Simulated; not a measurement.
# Li2W2As2O2, RPBE: a self-consistent calculation at fixed positions

Program: an electronic-structure code (development build), plane waves with its own PAW datasets. The cell is a known structure type with other elements put in, at an estimated volume. It was generated, and needn't be a real material.

## Input

Lengths are in Å, energies in eV and positions fractional. Keys for the starting density, mixing and convergence are left out.

```yaml
crystal:
  lattice:
    - [3.663523, 0.0, 0.0]
    - [0.0, 3.663523, 0.0]
    - [0.0, 0.0, 8.146469]
  atoms:
    - { symbol: Li, position: [0.25, 0.25, 0.1365] }
    - { symbol: Li, position: [0.75, 0.75, 0.8635] }
    - { symbol: W, position: [0.75, 0.25, 0.5], spin: 1, spin_axis: [0.0, 0.0, 1.0] }
    - { symbol: W, position: [0.25, 0.75, 0.5], spin: -1, spin_axis: [0.0, 0.0, 1.0] }
    - { symbol: As, position: [0.25, 0.25, 0.6625] }
    - { symbol: As, position: [0.75, 0.75, 0.3375] }
    - { symbol: O, position: [0.75, 0.25, 0.0] }
    - { symbol: O, position: [0.25, 0.75, 0.0] }
kpoints:
  mp_grid: { grid: [5, 5, 3], shift: [0.0, 0.0, 0.0] }
magnetization:
  noncollinear: true
  spin_orbit: false
scf:
  occupations: { method: fermi_dirac, width: 0.0254 }
hamiltonian:
  pseudopotentials: { kind: paw }
  xc: rpbe
basis:
  ecutwfc: 420
```

## Result

- Free energy: -32058.4275 eV per cell, -4007.3034 eV per atom (its zero depends on the PAW datasets)
- Energy extrapolated to zero smearing: -32058.4213 eV per cell
- Valence electrons: 76
- k-points at the start of the run: 75 (the crystal's symmetry wasn't imposed)
- Spin: spinor wavefunctions
- Total spin moment of the cell: about (0.0, 0.0, -2.1) μB

Electrons near each atom are the smooth valence density's integral over a sphere (radii in Å: Li 1.40, W 1.40, As 1.40, O 0.95). The spheres may overlap, only waves up to 11 Å⁻¹ are summed, and the values aren't ionic charges. The spin moments are the program's own, under a smooth weight round each atom that overlaps its neighbours', so an atom can show some of a neighbour's spin and they needn't add up to the total.

| Atom | Electrons | Spin moment (x, y, z), μB |
|---|---|---|
| Li 1 | 2.90 | 0.00, 0.00, -0.09 |
| Li 2 | 2.90 | 0.00, 0.00, -0.09 |
| W 3 | 13.67 | 0.00, 0.00, -0.02 |
| W 4 | 13.67 | 0.00, 0.00, -0.02 |
| As 5 | 15.31 | 0.00, 0.00, -0.03 |
| As 6 | 15.31 | 0.00, 0.00, -0.03 |
| O 7 | 5.36 | 0.00, 0.00, -0.95 |
| O 8 | 5.36 | 0.00, 0.00, -0.95 |

Long-wave Fourier components of the smooth valence density, as its integral over the cell times exp(-iG·r), in electrons:

| h k l | d, Å | Re | Im |
|---|---|---|---|
| 0 0 1 | 8.146 | -24.8 | 0.00 |
| 0 0 2 | 4.073 | 18.6 | 0.00 |
| 0 1 1 | 3.341 | 15.4 | 0.00 |
| 0 1 -1 | 3.341 | -15.4 | 0.00 |
| 1 0 1 | 3.341 | 15.4 | 0.00 |
| 1 0 -1 | 3.341 | -15.4 | 0.00 |
| 0 1 2 | 2.724 | -20.4 | 0.00 |
| 0 1 -2 | 2.724 | 20.4 | 0.00 |
| 1 0 2 | 2.724 | -20.4 | 0.00 |
| 1 0 -2 | 2.724 | 20.4 | 0.00 |
| 0 0 3 | 2.716 | 10.7 | 0.00 |
| 1 1 0 | 2.591 | -1.35 | 0.00 |
| 1 -1 0 | 2.591 | 1.35 | 0.00 |
| 1 1 1 | 2.469 | 3.13 | 0.00 |

This state isn't known to be the ground state.
